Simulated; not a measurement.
# SiCN2, r2SCAN: a self-consistent calculation at fixed positions

Program: an electronic-structure code (development build), plane waves with its own PAW datasets. The cell is a known structure type with other elements put in, at an estimated volume. It was generated, and needn't be a real material.

## Input

Lengths are in Å, energies in eV and positions fractional. Keys for the starting density, mixing and convergence are left out.

```yaml
crystal:
  lattice:
    - [1.290812, -3.20856, 0.0]
    - [0.0, 1.863928, -2.913217]
    - [3.342351, 3.20856, 0.0]
  atoms:
    - { symbol: Si, position: [0.0, 0.0, 0.0] }
    - { symbol: C, position: [0.5, 0.5, 0.5] }
    - { symbol: "N", position: [0.37, 0.63, 0.11] }
    - { symbol: "N", position: [0.63, 0.37, 0.89] }
kpoints:
  mp_grid: { grid: [6, 6, 4], shift: [0.5, 0.5, 0.0] }
magnetization:
  spin_polarized: false
scf:
  occupations: { method: gaussian, width: 0.0101 }
  lower_state_search: "off"
hamiltonian:
  pseudopotentials: { kind: paw }
  xc: r2scan
basis:
  ecutwfc: 500
```

## Result

- Free energy: -1651.8529 eV per cell, -412.9632 eV per atom (its zero depends on the PAW datasets)
- Energy extrapolated to zero smearing: -1651.8528 eV per cell
- Valence electrons: 18
- k-points at the start of the run: 45
- Spin: not polarised

Electrons near each atom are the smooth valence density's integral over a sphere (radii in Å: Si 1.40, C 1.06, N 1.02). The spheres may overlap, only waves up to 11 Å⁻¹ are summed, and the values aren't ionic charges.

| Atom | Electrons |
|---|---|
| Si 1 | 3.78 |
| C 2 | 3.54 |
| N 3 | 4.88 |
| N 4 | 4.88 |

Long-wave Fourier components of the smooth valence density, as its integral over the cell times exp(-iG·r), in electrons:

| h k l | d, Å | Re | Im |
|---|---|---|---|
| 0 0 1 | 4.181 | 5.16 | 0.00 |
| 0 1 0 | 2.913 | -5.68 | 0.00 |
| 1 0 0 | 2.913 | -5.68 | 0.00 |
| 1 -1 -1 | 2.913 | -5.68 | 0.00 |
| 0 1 1 | 2.703 | 2.10 | 0.00 |
| 1 -1 0 | 2.703 | 2.10 | 0.00 |
| 1 0 -1 | 2.703 | 2.10 | 0.00 |
| 1 0 1 | 2.166 | -3.15 | 0.00 |
| 0 1 -1 | 2.166 | -3.15 | 0.00 |
| 1 -1 -2 | 2.166 | -3.15 | 0.00 |
| 0 0 2 | 2.090 | 2.52 | 0.00 |
| 0 1 2 | 1.923 | 1.31 | 0.00 |
| 1 0 -2 | 1.923 | 1.31 | 0.00 |
| 1 -1 1 | 1.923 | 1.31 | 0.00 |

This state isn't known to be the ground state.
